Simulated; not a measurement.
# O3AlBi, a composed functional: a self-consistent calculation at fixed positions

Program: an electronic-structure code (development build), plane waves with its own PAW datasets. The cell is a known structure type with other elements put in, at an estimated volume. It was generated, and needn't be a real material.

## Input

Lengths are in Å, energies in eV and positions fractional. Keys for the starting density, mixing and convergence are left out.

```yaml
crystal:
  lattice:
    - [3.864897, 0.0, 0.0]
    - [0.0, 3.864897, 0.0]
    - [0.0, 0.0, 3.864897]
  atoms:
    - { symbol: O, position: [0.5, 0.0, 0.0] }
    - { symbol: O, position: [0.0, 0.5, 0.0] }
    - { symbol: O, position: [0.0, 0.0, 0.5] }
    - { symbol: Al, position: [0.0, 0.0, 0.0] }
    - { symbol: Bi, position: [0.5, 0.5, 0.5] }
kpoints:
  mp_grid: { grid: [3, 3, 3], shift: [0, 0, 0] }
magnetization:
  spin_polarized: false
scf:
  occupations: { method: fermi_dirac }
hamiltonian:
  pseudopotentials: { kind: paw }
  xc:
    exchange: hjs_pbesol
    correlation: pbesol
    exx: { coeff: 0.27, omega: 0.276 }
basis:
  ecutwfc: 420
```

## Result

The hybrid ran on the mesh above. Its free energy and density were then corrected to a 5×5×5 mesh, by adding the change that a PBEsol run showed between the two meshes.

- Free energy: -14508.3228 eV per cell, -2901.6646 eV per atom (its zero depends on the PAW datasets)
- Valence electrons: 36
- k-points at the start of the run: 4
- Spin: not polarised

Electrons near each atom are the smooth valence density's integral over a sphere (radii in Å: O 0.95, Al 1.40, Bi 1.40). The spheres may overlap, only waves up to 11 Å⁻¹ are summed, and the values aren't ionic charges.

| Atom | Electrons |
|---|---|
| O 1 | 5.73 |
| O 2 | 5.73 |
| O 3 | 5.73 |
| Al 4 | 3.57 |
| Bi 5 | 12.31 |

Long-wave Fourier components of the smooth valence density, as the integral over the cell of the density times exp(-iG·r), in electrons:

| h k l | d, Å | Re | Im |
|---|---|---|---|
| 0 0 1 | 3.865 | -3.52 | 0.00 |
| 0 1 0 | 3.865 | -3.52 | 0.00 |
| 1 0 0 | 3.865 | -3.52 | 0.00 |
| 0 1 1 | 2.733 | 3.04 | 0.00 |
| 0 1 -1 | 2.733 | 3.04 | 0.00 |
| 1 0 1 | 2.733 | 3.04 | 0.00 |
| 1 0 -1 | 2.733 | 3.04 | 0.00 |
| 1 1 0 | 2.733 | 3.04 | 0.00 |
| 1 -1 0 | 2.733 | 3.04 | 0.00 |
| 1 1 1 | 2.231 | -15.9 | 0.00 |
| 1 1 -1 | 2.231 | -15.9 | 0.00 |
| 1 -1 1 | 2.231 | -15.9 | 0.00 |
| 1 -1 -1 | 2.231 | -15.9 | 0.00 |
| 0 0 2 | 1.932 | 12.7 | 0.00 |

This state isn't known to be the ground state.
